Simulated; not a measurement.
# Cu4Zn4, PBE: a self-consistent calculation at fixed positions

Program: an electronic-structure code (development build), plane waves with its own PAW datasets. The cell is strained, with displaced atoms. It was generated, and needn't be a real material.

## Input

Lengths are in Å, energies in eV and positions fractional. Keys for the starting density, mixing and convergence are left out.

```yaml
crystal:
  lattice:
    - [2.970493, 2.979532, -2.974751]
    - [-2.966042, 2.969024, 2.968693]
    - [2.893408, -0.000803, 2.896862]
  atoms:
    - { symbol: Cu, position: [0.989733, 0.022653, 0.998972] }
    - { symbol: Cu, position: [0.496297, 0.50761, 0.980104] }
    - { symbol: Cu, position: [0.752826, 0.259076, 0.540405] }
    - { symbol: Cu, position: [0.242267, 0.750946, 0.512803] }
    - { symbol: Zn, position: [0.249642, 0.26386, 0.493377] }
    - { symbol: Zn, position: [0.735462, 0.74328, 0.514227] }
    - { symbol: Zn, position: [0.509594, 0.001874, 0.029881] }
    - { symbol: Zn, position: [0.976281, 0.485056, 0.004803] }
kpoints:
  mp_grid: { grid: [4, 4, 5], shift: [0.0, 0.5, 0.0] }
magnetization:
  spin_polarized: false
scf:
  occupations: { method: cold, width: 0.0392 }
  lower_state_search: "off"
hamiltonian:
  pseudopotentials: { kind: paw }
  xc: pbe
basis:
  ecutwfc: 420
```

## Result

- Free energy: -39777.2145 eV per cell, -4972.1518 eV per atom (its zero depends on the PAW datasets)
- Energy extrapolated to zero smearing: -39777.2143 eV per cell
- Valence electrons: 124
- k-points at the start of the run: 40
- Spin: not polarised

Electrons near each atom are the smooth valence density's integral over a sphere (radii in Å: Cu 1.40, Zn 1.40). The spheres may overlap, only waves up to 11 Å⁻¹ are summed, and the values aren't ionic charges.

| Atom | Electrons |
|---|---|
| Cu 1 | 18.76 |
| Cu 2 | 18.81 |
| Cu 3 | 18.85 |
| Cu 4 | 18.76 |
| Zn 5 | 11.61 |
| Zn 6 | 11.63 |
| Zn 7 | 11.59 |
| Zn 8 | 11.63 |

Long-wave Fourier components of the smooth valence density, as its integral over the cell times exp(-iG·r), in electrons:

| h k l | d, Å | Re | Im |
|---|---|---|---|
| 1 0 0 | 4.860 | 0.09 | 2.83 |
| 0 1 0 | 4.849 | -2.30 | -2.63 |
| 1 -1 0 | 4.200 | -0.38 | 4.30 |
| 0 0 1 | 4.094 | 0.32 | 5.92 |
| 1 0 -1 | 3.133 | 3.46 | 3.25 |
| 1 0 1 | 3.130 | -3.56 | 2.54 |
| 0 1 1 | 3.129 | 3.02 | -6.10 |
| 0 1 -1 | 3.128 | 0.43 | 0.56 |
| 1 1 0 | 2.974 | 24.7 | -3.80 |
| 1 -1 -1 | 2.934 | 23.5 | 4.80 |
| 1 -1 1 | 2.930 | 23.7 | 3.42 |
| 2 -1 0 | 2.536 | -1.78 | -0.15 |
| 1 -2 0 | 2.531 | -1.52 | 2.90 |
| 2 0 0 | 2.430 | -0.31 | 1.39 |

This state isn't known to be the ground state.
